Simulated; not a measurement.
# Cd2C2O6, revPBE: a self-consistent calculation at fixed positions

Program: an electronic-structure code (development build), plane waves with its own PAW datasets. The cell matches entry 1011341 of the Crystallography Open Database, at 1.024 times its volume per atom.

## Input

Lengths are in Å, energies in eV and positions fractional. Keys for the starting density, mixing and convergence are left out.

```yaml
crystal:
  lattice:
    - [1.990953, -4.535532, 0.0]
    - [1.990953, -1.830774, -4.149606]
    - [4.170635, 1.830774, 4.149606]
  atoms:
    - { symbol: Cd, position: [0.0, 0.0, 0.0] }
    - { symbol: Cd, position: [0.5, 0.0, 0.5] }
    - { symbol: C, position: [0.75, 0.5, 0.75] }
    - { symbol: C, position: [0.25, 0.5, 0.25] }
    - { symbol: O, position: [0.25, 0.5, 0.75] }
    - { symbol: O, position: [0.25, 0.0, 0.75] }
    - { symbol: O, position: [0.75, 0.0, 0.75] }
    - { symbol: O, position: [0.75, 0.5, 0.25] }
    - { symbol: O, position: [0.75, 0.0, 0.25] }
    - { symbol: O, position: [0.25, 0.0, 0.25] }
kpoints:
  mp_grid: { grid: [4, 5, 4], shift: [0.5, 0.5, 0.5] }
magnetization:
  spin_polarized: false
scf:
  occupations: { method: fermi_dirac, width: 0.1186 }
  lower_state_search: "off"
hamiltonian:
  pseudopotentials: { kind: paw }
  xc: revpbe
basis:
  ecutwfc: 420
```

## Result

- Free energy: -20402.5353 eV per cell, -2040.2535 eV per atom (its zero depends on the PAW datasets)
- Energy extrapolated to zero smearing: -20402.3313 eV per cell
- Valence electrons: 84
- k-points at the start of the run: 40
- Spin: not polarised

Electrons near each atom are the smooth valence density's integral over a sphere (radii in Å: Cd 1.40, C 1.06, O 0.95). The spheres may overlap, only waves up to 11 Å⁻¹ are summed, and the values aren't ionic charges.

| Atom | Electrons |
|---|---|
| Cd 1 | 19.78 |
| Cd 2 | 19.78 |
| C 3 | 2.73 |
| C 4 | 2.73 |
| O 5 | 5.53 |
| O 6 | 5.53 |
| O 7 | 5.53 |
| O 8 | 5.53 |
| O 9 | 5.53 |
| O 10 | 5.53 |

Long-wave Fourier components of the smooth valence density, as its integral over the cell times exp(-iG·r), in electrons:

| h k l | d, Å | Re | Im |
|---|---|---|---|
| 0 1 0 | 3.800 | 35.2 | 0.00 |
| 1 0 1 | 3.800 | 35.2 | 0.00 |
| 1 1 -1 | 3.800 | 35.2 | 0.00 |
| 0 1 -2 | 2.961 | 21.5 | 0.00 |
| 1 1 1 | 2.961 | 21.5 | 0.00 |
| 1 0 -1 | 2.961 | 21.5 | 0.00 |
| 0 0 2 | 2.729 | -3.10 | 0.00 |
| 1 2 -1 | 2.477 | 18.4 | 0.00 |
| 1 -1 1 | 2.477 | 18.4 | 0.00 |
| 2 1 0 | 2.477 | 18.4 | 0.00 |
| 0 2 -2 | 2.075 | -1.40 | 0.00 |
| 2 2 0 | 2.075 | -1.40 | 0.00 |
| 2 0 0 | 2.075 | -1.41 | 0.00 |
| 0 2 0 | 1.900 | 35.6 | 0.00 |

This state isn't known to be the ground state.
